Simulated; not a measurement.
# Be8Ti4, a composed functional: a self-consistent calculation at fixed positions

Program: an electronic-structure code (development build), plane waves with its own PAW datasets. The cell is a known structure type with other elements put in, at an estimated volume. It was generated, and needn't be a real material.

## Input

Lengths are in Å, energies in eV and positions fractional. Keys for the starting density, mixing and convergence are left out.

```yaml
crystal:
  lattice:
    - [4.579163, 0.0, 0.0]
    - [-2.289582, 3.965674, 0.0]
    - [0.0, 0.0, 7.43232]
  atoms:
    - { symbol: Be, position: [0.833, 0.666, 0.25] }
    - { symbol: Be, position: [0.167, 0.833, 0.75] }
    - { symbol: Be, position: [0.334, 0.167, 0.25] }
    - { symbol: Be, position: [0.167, 0.334, 0.75] }
    - { symbol: Be, position: [0.833, 0.167, 0.25] }
    - { symbol: Be, position: [0.666, 0.833, 0.75] }
    - { symbol: Be, position: [0.0, 0.0, 0.0] }
    - { symbol: Be, position: [0.0, 0.0, 0.5] }
    - { symbol: Ti, position: [0.3333, 0.6667, 0.0625] }
    - { symbol: Ti, position: [0.6666, 0.3333, 0.5625] }
    - { symbol: Ti, position: [0.3333, 0.6667, 0.4375] }
    - { symbol: Ti, position: [0.6667, 0.3334, 0.9375] }
kpoints:
  mp_grid: { grid: [5, 5, 3], shift: [0.0, 0.0, 0.5] }
magnetization:
  spin_polarized: false
scf:
  occupations: { method: fermi_dirac }
  lower_state_search: "off"
hamiltonian:
  pseudopotentials: { kind: paw }
  xc: { exchange: { rpw86: 0.61, rpbe: 0.39 }, correlation: pbe }
basis:
  ecutwfc: 420
```

## Result

- Free energy: -10813.5287 eV per cell, -901.1274 eV per atom (its zero depends on the PAW datasets)
- Energy extrapolated to zero smearing: -10813.3163 eV per cell
- Valence electrons: 64
- k-points at the start of the run: 24
- Spin: not polarised

Electrons near each atom are the smooth valence density's integral over a sphere (radii in Å: Be 1.31, Ti 1.40). The spheres may overlap, only waves up to 11 Å⁻¹ are summed, and the values aren't ionic charges.

| Atom | Electrons |
|---|---|
| Be 1 | 2.17 |
| Be 2 | 2.17 |
| Be 3 | 2.17 |
| Be 4 | 2.17 |
| Be 5 | 2.17 |
| Be 6 | 2.17 |
| Be 7 | 2.18 |
| Be 8 | 2.18 |
| Ti 9 | 10.98 |
| Ti 10 | 10.98 |
| Ti 11 | 10.98 |
| Ti 12 | 10.98 |

Long-wave Fourier components of the smooth valence density, as the integral over the cell of the density times exp(-iG·r), in electrons:

| h k l | d, Å | Re | Im |
|---|---|---|---|
| 0 1 0 | 3.966 | -14.5 | 0.00 |
| 1 0 0 | 3.966 | -14.5 | 0.00 |
| 1 -1 0 | 3.966 | -14.5 | -0.01 |
| 0 0 2 | 3.716 | 20.1 | 0.00 |
| 0 1 1 | 3.499 | 9.27 | 0.00 |
| 0 1 -1 | 3.499 | -9.28 | 0.00 |
| 1 0 1 | 3.499 | -9.27 | 0.00 |
| 1 0 -1 | 3.499 | 9.28 | 0.00 |
| 1 -1 1 | 3.499 | 9.27 | 0.00 |
| 1 -1 -1 | 3.499 | -9.27 | 0.00 |
| 0 1 2 | 2.712 | -8.87 | 0.00 |
| 0 1 -2 | 2.712 | -8.87 | 0.00 |
| 1 0 2 | 2.712 | -8.87 | 0.00 |
| 1 0 -2 | 2.712 | -8.87 | 0.00 |

This state isn't known to be the ground state.
